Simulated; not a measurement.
# Tm3ClO, PBE +U: a self-consistent calculation at fixed positions

Program: an electronic-structure code (development build), plane waves with its own PAW datasets. The cell is a known structure type with other elements put in, then strained and with its atoms displaced. It was generated, and needn't be a real material.

## Input

Lengths are in Å, energies in eV and positions fractional. Keys for the starting density, mixing and convergence are left out.

```yaml
crystal:
  lattice:
    - [4.634801, -0.018521, -0.010715]
    - [-0.018521, 4.646569, -0.026932]
    - [-0.010715, -0.026932, 4.651118]
  atoms:
    - { symbol: Tm, position: [0.497811, 0.976441, 0.028344], spin: 2, spin_axis: [0.22231, -0.76545, 0.60388] }
    - { symbol: Tm, position: [0.96831, 0.531145, 0.947594], spin: 2, spin_axis: [0.3294, 0.24508, 0.91183] }
    - { symbol: Tm, position: [0.944226, 0.018478, 0.526809], spin: 2, spin_axis: [-0.32429, 0.80545, 0.49608] }
    - { symbol: Cl, position: [0.489068, 0.451681, 0.497337] }
    - { symbol: O, position: [0.014511, 0.993021, 0.978914] }
kpoints:
  mp_grid: { grid: [4, 4, 4], shift: [0.5, 0.5, 0.5] }
magnetization:
  noncollinear: true
  spin_orbit: false
scf:
  occupations: { method: fermi_dirac }
hamiltonian:
  pseudopotentials: { kind: paw }
  xc: pbe
  hubbard:
    sites: [{ species: Tm, l: f, u_eff: 6.29 }]
    projectors: all-electron-ortho-atomic
basis:
  ecutwfc: 420
```

## Result

- Free energy: -40382.2615 eV per cell, -8076.4523 eV per atom (its zero depends on the PAW datasets)
- Energy extrapolated to zero smearing: -40382.1894 eV per cell
- Valence electrons: 82
- k-points at the start of the run: 64
- Spin: spinor wavefunctions
- Total spin moment of the cell: about (0.4, 0.5, 3.9) μB

Electrons near each atom are the smooth valence density's integral over a sphere (radii in Å: Tm 1.40, Cl 1.28, O 0.95). The spheres may overlap, only waves up to 11 Å⁻¹ are summed, and the values aren't ionic charges. The spin moments are the program's own, under a smooth weight round each atom that overlaps its neighbours', so an atom can show some of a neighbour's spin and they needn't add up to the total.

| Atom | Electrons | Spin moment (x, y, z), μB |
|---|---|---|
| Tm 1 | 21.17 | 0.10, 0.14, 1.05 |
| Tm 2 | 21.23 | 0.12, 0.10, 1.06 |
| Tm 3 | 21.24 | 0.11, 0.13, 1.05 |
| Cl 4 | 6.19 | 0.01, 0.01, 0.07 |
| O 5 | 5.79 | 0.01, 0.01, 0.07 |

Eigenvalues of the Hubbard occupation matrices (spin and orbital together):

- Tm 1 4f: 0.00 0.99 0.99 0.99 0.99 0.99 0.99 0.99 0.99 0.99 0.99 1.00 1.00 1.00
- Tm 2 4f: 0.00 0.99 0.99 0.99 0.99 0.99 0.99 0.99 0.99 0.99 0.99 0.99 1.00 1.00
- Tm 3 4f: 0.00 0.99 0.99 0.99 0.99 0.99 0.99 0.99 0.99 0.99 0.99 0.99 0.99 1.00

Long-wave Fourier components of the smooth valence density, as its integral over the cell times exp(-iG·r), in electrons:

| h k l | d, Å | Re | Im |
|---|---|---|---|
| 0 0 1 | 4.651 | 18.2 | 6.67 |
| 0 1 0 | 4.646 | 19.5 | 3.06 |
| 1 0 0 | 4.635 | 17.7 | 9.27 |
| 0 1 -1 | 3.306 | -6.83 | 13.5 |
| 1 -1 0 | 3.295 | -8.54 | 1.75 |
| 1 0 -1 | 3.291 | -5.77 | -14.5 |
| 1 0 1 | 3.275 | -9.86 | 8.65 |
| 1 1 0 | 3.268 | -8.55 | 2.34 |
| 0 1 1 | 3.268 | -7.48 | 4.05 |
| 1 -1 1 | 2.695 | -38.2 | -9.03 |
| 1 1 -1 | 2.689 | -40.4 | -7.80 |
| 1 -1 -1 | 2.682 | -40.3 | -10.8 |
| 1 1 1 | 2.660 | -41.9 | -6.28 |
| 0 0 2 | 2.325 | 41.7 | 0.19 |

This state isn't known to be the ground state. An open f shell has many self-consistent states, and a run often ends in a higher one.
